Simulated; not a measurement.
# NHS, revPBE0: a self-consistent calculation at fixed positions

Program: an electronic-structure code (development build), plane waves with its own PAW datasets. The system is an isolated atom, molecule or cluster in a periodic box.

## Input

Lengths are in Å, energies in eV and positions fractional. Keys for the starting density, mixing and convergence are left out.

```yaml
crystal:
  lattice:
    - [11.778996, 0.0, 0.0]
    - [0.0, 10.177612, 0.0]
    - [0.0, 0.0, 10.604031]
  atoms:
    - { symbol: "N", position: [0.471562648, 0.482878472, 0.536539461] }
    - { symbol: H, position: [0.417229925, 0.501779037, 0.463460539] }
    - { symbol: S, position: [0.582770075, 0.517121528, 0.522630858] }
kpoints:
  mp_grid: { grid: [1, 1, 1], shift: [0, 0, 0] }
magnetization:
  spin_polarized: false
scf:
  occupations: { method: fermi_dirac }
hamiltonian:
  pseudopotentials: { kind: paw }
  xc: revpbe0
basis:
  ecutwfc: 420
```

## Result

- Free energy: -1302.0953 eV per cell, -434.0318 eV per atom (its zero depends on the PAW datasets)
- Valence electrons: 12
- k-points at the start of the run: 1
- Spin: not polarised

Electrons near each atom are the smooth valence density's integral over a sphere (radii in Å: N 1.02, H 0.66, S 1.32). The spheres may overlap, only waves up to 11 Å⁻¹ are summed, and the values aren't ionic charges.

| Atom | Electrons |
|---|---|
| N 1 | 5.55 |
| H 2 | 0.96 |
| S 3 | 6.48 |

Long-wave Fourier components of the smooth valence density, as its integral over the cell times exp(-iG·r), in electrons:

| h k l | d, Å | Re | Im |
|---|---|---|---|
| 1 0 0 | 11.779 | -10.5 | 1.52 |
| 0 0 1 | 10.604 | -11.1 | 1.80 |
| 0 1 0 | 10.178 | -11.3 | 0.05 |
| 1 0 1 | 7.881 | 9.57 | -2.96 |
| 1 0 -1 | 7.881 | 10.0 | 0.26 |
| 1 1 0 | 7.701 | 9.53 | -1.33 |
| 1 -1 0 | 7.701 | 10.3 | -1.40 |
| 0 1 1 | 7.343 | 10.6 | -1.74 |
| 0 1 -1 | 7.343 | 10.3 | 1.67 |
| 1 1 1 | 6.231 | -8.77 | 2.67 |
| 1 1 -1 | 6.231 | -8.94 | -0.32 |
| 1 -1 1 | 6.231 | -9.27 | 2.80 |
| 1 -1 -1 | 6.231 | -9.94 | -0.31 |
| 2 0 0 | 5.889 | 7.08 | -1.86 |

This state isn't known to be the ground state.
